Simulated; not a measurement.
# Be4Cu4, PBE: a self-consistent calculation at fixed positions

Program: an electronic-structure code (development build), plane waves with its own PAW datasets. The cell is disordered. It was generated, and needn't be a real material.

## Input

Lengths are in Å, energies in eV and positions fractional. Keys for the starting density, mixing and convergence are left out.

```yaml
crystal:
  lattice:
    - [4.116124, -0.114073, -0.485836]
    - [0.321297, 4.232625, -0.205401]
    - [-0.385324, -0.313697, 4.904625]
  atoms:
    - { symbol: Be, position: [0.049109, 0.7934, 0.542553] }
    - { symbol: Be, position: [0.418633, 0.690811, 0.909125] }
    - { symbol: Be, position: [0.56274, 0.846162, 0.483125] }
    - { symbol: Be, position: [0.311332, 0.353062, 0.366978] }
    - { symbol: Cu, position: [0.962909, 0.632041, 0.100563] }
    - { symbol: Cu, position: [0.328949, 0.184475, 0.773955] }
    - { symbol: Cu, position: [0.731265, 0.149261, 0.182653] }
    - { symbol: Cu, position: [0.787, 0.40499, 0.640572] }
kpoints:
  mp_grid: { grid: [5, 4, 4], shift: [0.5, 0.0, 0.5] }
magnetization:
  spin_polarized: false
scf:
  occupations: { method: fermi_dirac }
  lower_state_search: "off"
hamiltonian:
  pseudopotentials: { kind: paw }
  xc: pbe
basis:
  ecutwfc: 420
```

## Result

- Free energy: -26869.5296 eV per cell, -3358.6912 eV per atom (its zero depends on the PAW datasets)
- Energy extrapolated to zero smearing: -26869.4865 eV per cell
- Valence electrons: 84
- k-points at the start of the run: 40
- Spin: not polarised

Electrons near each atom are the smooth valence density's integral over a sphere (radii in Å: Be 1.31, Cu 1.40). The spheres may overlap, only waves up to 11 Å⁻¹ are summed, and the values aren't ionic charges.

| Atom | Electrons |
|---|---|
| Be 1 | 2.38 |
| Be 2 | 2.08 |
| Be 3 | 2.18 |
| Be 4 | 2.22 |
| Cu 5 | 18.86 |
| Cu 6 | 18.98 |
| Cu 7 | 18.79 |
| Cu 8 | 19.03 |

Long-wave Fourier components of the smooth valence density, as the integral over the cell of the density times exp(-iG·r), in electrons:

| h k l | d, Å | Re | Im |
|---|---|---|---|
| 0 0 1 | 4.809 | 10.1 | 4.37 |
| 0 1 0 | 4.218 | -8.51 | -23.2 |
| 1 0 0 | 4.067 | 8.64 | 20.0 |
| 1 0 -1 | 3.440 | -10.0 | 9.30 |
| 0 1 -1 | 3.358 | -11.1 | 12.6 |
| 0 1 1 | 3.012 | 18.1 | 1.32 |
| 1 1 0 | 2.975 | -10.7 | 6.06 |
| 1 -1 0 | 2.883 | -20.8 | -25.8 |
| 1 0 1 | 2.852 | 23.5 | -12.9 |
| 1 1 -1 | 2.814 | -32.7 | 30.2 |
| 1 -1 -1 | 2.539 | -19.2 | -17.0 |
| 1 -1 1 | 2.411 | 13.4 | 12.1 |
| 0 0 2 | 2.404 | -18.9 | -30.4 |
| 1 1 1 | 2.317 | 11.2 | 5.59 |

This state isn't known to be the ground state.
